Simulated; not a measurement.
# LaSi2Al2, PBE: a self-consistent calculation at fixed positions

Program: an electronic-structure code (development build), plane waves with its own PAW datasets. The cell is a known structure type with other elements put in, at an estimated volume. It was generated, and needn't be a real material.

## Input

Lengths are in Å, energies in eV and positions fractional. Keys for the starting density, mixing and convergence are left out.

```yaml
crystal:
  lattice:
    - [2.05968, 3.567469, 0.0]
    - [-2.05968, 3.567469, 0.0]
    - [0.0, 0.0, 7.155603]
  atoms:
    - { symbol: La, position: [0.0, 0.0, 0.0] }
    - { symbol: Si, position: [0.33333, 0.33334, 0.2684] }
    - { symbol: Si, position: [0.66667, 0.66666, 0.7316] }
    - { symbol: Al, position: [0.33333, 0.33334, 0.6383] }
    - { symbol: Al, position: [0.66667, 0.66666, 0.3617] }
kpoints:
  mp_grid: { grid: [5, 5, 3], shift: [0.0, 0.0, 0.5] }
magnetization:
  spin_polarized: false
scf:
  occupations: { method: fermi_dirac, width: 0.0409 }
  lower_state_search: "off"
hamiltonian:
  pseudopotentials: { kind: paw }
  xc: pbe
basis:
  ecutwfc: 420
```

## Result

- Free energy: -8598.7100 eV per cell, -1719.7420 eV per atom (its zero depends on the PAW datasets)
- Energy extrapolated to zero smearing: -8598.7065 eV per cell
- Valence electrons: 25
- k-points at the start of the run: 12
- Spin: not polarised

Electrons near each atom are the smooth valence density's integral over a sphere (radii in Å: La 1.40, Si 1.40, Al 1.40). The spheres may overlap, only waves up to 11 Å⁻¹ are summed, and the values aren't ionic charges.

| Atom | Electrons |
|---|---|
| La 1 | 8.27 |
| Si 2 | 3.54 |
| Si 3 | 3.54 |
| Al 4 | 2.19 |
| Al 5 | 2.19 |

Long-wave Fourier components of the smooth valence density, as its integral over the cell times exp(-iG·r), in electrons:

| h k l | d, Å | Re | Im |
|---|---|---|---|
| 0 0 1 | 7.156 | 5.29 | 0.00 |
| 0 0 2 | 3.578 | 1.54 | 0.00 |
| 0 1 0 | 3.567 | 2.60 | 0.00 |
| 1 0 0 | 3.567 | 2.60 | 0.00 |
| 1 1 0 | 3.567 | 2.60 | 0.00 |
| 0 1 1 | 3.193 | 3.51 | 0.00 |
| 0 1 -1 | 3.193 | 6.40 | 0.00 |
| 1 0 1 | 3.193 | 3.51 | 0.00 |
| 1 0 -1 | 3.193 | 6.40 | 0.00 |
| 1 1 1 | 3.193 | 6.40 | 0.00 |
| 1 1 -1 | 3.193 | 3.51 | 0.00 |
| 0 1 2 | 2.526 | 3.42 | 0.00 |
| 0 1 -2 | 2.526 | 3.44 | 0.00 |
| 1 0 2 | 2.526 | 3.42 | 0.00 |

This state isn't known to be the ground state.
